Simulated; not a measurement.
# Na2MgC2O6, a composed functional: a self-consistent calculation at fixed positions

Program: an electronic-structure code (development build), plane waves with its own PAW datasets. The cell is a slab in vacuum. It was generated, and needn't be a real material.

## Input

Lengths are in Å, energies in eV and positions fractional. Keys for the starting density, mixing and convergence are left out.

```yaml
crystal:
  lattice:
    - [4.954399, 0.0, 0.0]
    - [2.555971, 5.719843, 0.0]
    - [0.0, 0.0, 20.5489689]
  atoms:
    - { symbol: Na, position: [0.555563, 0.442879, 0.54031166] }
    - { symbol: Na, position: [0.093935, 0.343837, 0.4593996] }
    - { symbol: Mg, position: [0.823505, 0.893031, 0.50018718] }
    - { symbol: C, position: [0.26859, 0.042958, 0.58635394] }
    - { symbol: C, position: [0.37341, 0.754756, 0.41364606] }
    - { symbol: O, position: [0.616086, 0.182922, 0.43771408] }
    - { symbol: O, position: [0.496441, 0.058264, 0.56717353] }
    - { symbol: O, position: [0.044624, 0.084353, 0.54333984] }
    - { symbol: O, position: [0.030725, 0.61026, 0.56071815] }
    - { symbol: O, position: [0.144437, 0.73017, 0.4337921] }
    - { symbol: O, position: [0.597341, 0.708748, 0.45538185] }
kpoints:
  mp_grid: { grid: [4, 3, 1], shift: [0.5, 0.5, 0.0] }
magnetization:
  spin_polarized: false
scf:
  occupations: { method: gaussian, width: 0.06 }
  lower_state_search: "off"
hamiltonian:
  pseudopotentials: { kind: paw }
  xc: { exchange: rpw86, correlation: lyp }
efield:
  axis: 3
  dipole_correction: true
basis:
  ecutwfc: 420
```

## Result

- Free energy: -8875.6472 eV per cell, -806.8770 eV per atom (its zero depends on the PAW datasets)
- Energy extrapolated to zero smearing: -8875.6445 eV per cell
- Valence electrons: 72
- k-points at the start of the run: 6
- Spin: not polarised

Electrons near each atom are the smooth valence density's integral over a sphere (radii in Å: Na 1.40, Mg 1.40, C 1.06, O 0.95). The spheres may overlap, only waves up to 11 Å⁻¹ are summed, and the values aren't ionic charges.

| Atom | Electrons |
|---|---|
| Na 1 | 8.26 |
| Na 2 | 8.26 |
| Mg 3 | 9.57 |
| C 4 | 4.86 |
| C 5 | 4.77 |
| O 6 | 5.39 |
| O 7 | 5.92 |
| O 8 | 5.78 |
| O 9 | 5.41 |
| O 10 | 5.86 |
| O 11 | 5.80 |

Long-wave Fourier components of the smooth valence density, as its integral over the cell times exp(-iG·r), in electrons:

| h k l | d, Å | Re | Im |
|---|---|---|---|
| 0 0 1 | 20.549 | -67.3 | -0.08 |
| 0 0 2 | 10.274 | 54.3 | 0.13 |
| 0 0 3 | 6.850 | -36.3 | -0.13 |
| 0 1 0 | 5.720 | 3.92 | 2.89 |
| 0 1 1 | 5.510 | -0.41 | -0.22 |
| 0 1 -1 | 5.510 | -6.37 | -4.82 |
| 0 0 4 | 5.137 | 17.2 | 0.08 |
| 0 1 2 | 4.998 | -3.04 | -2.31 |
| 0 1 -2 | 4.998 | 7.13 | 5.53 |
| 1 1 0 | 4.569 | -1.47 | 6.77 |
| 1 0 0 | 4.523 | 0.57 | 0.77 |
| 1 1 1 | 4.460 | 1.82 | -8.52 |
| 1 1 -1 | 4.460 | 1.03 | -4.78 |
| 1 0 1 | 4.418 | -0.91 | -1.42 |

This state isn't known to be the ground state.
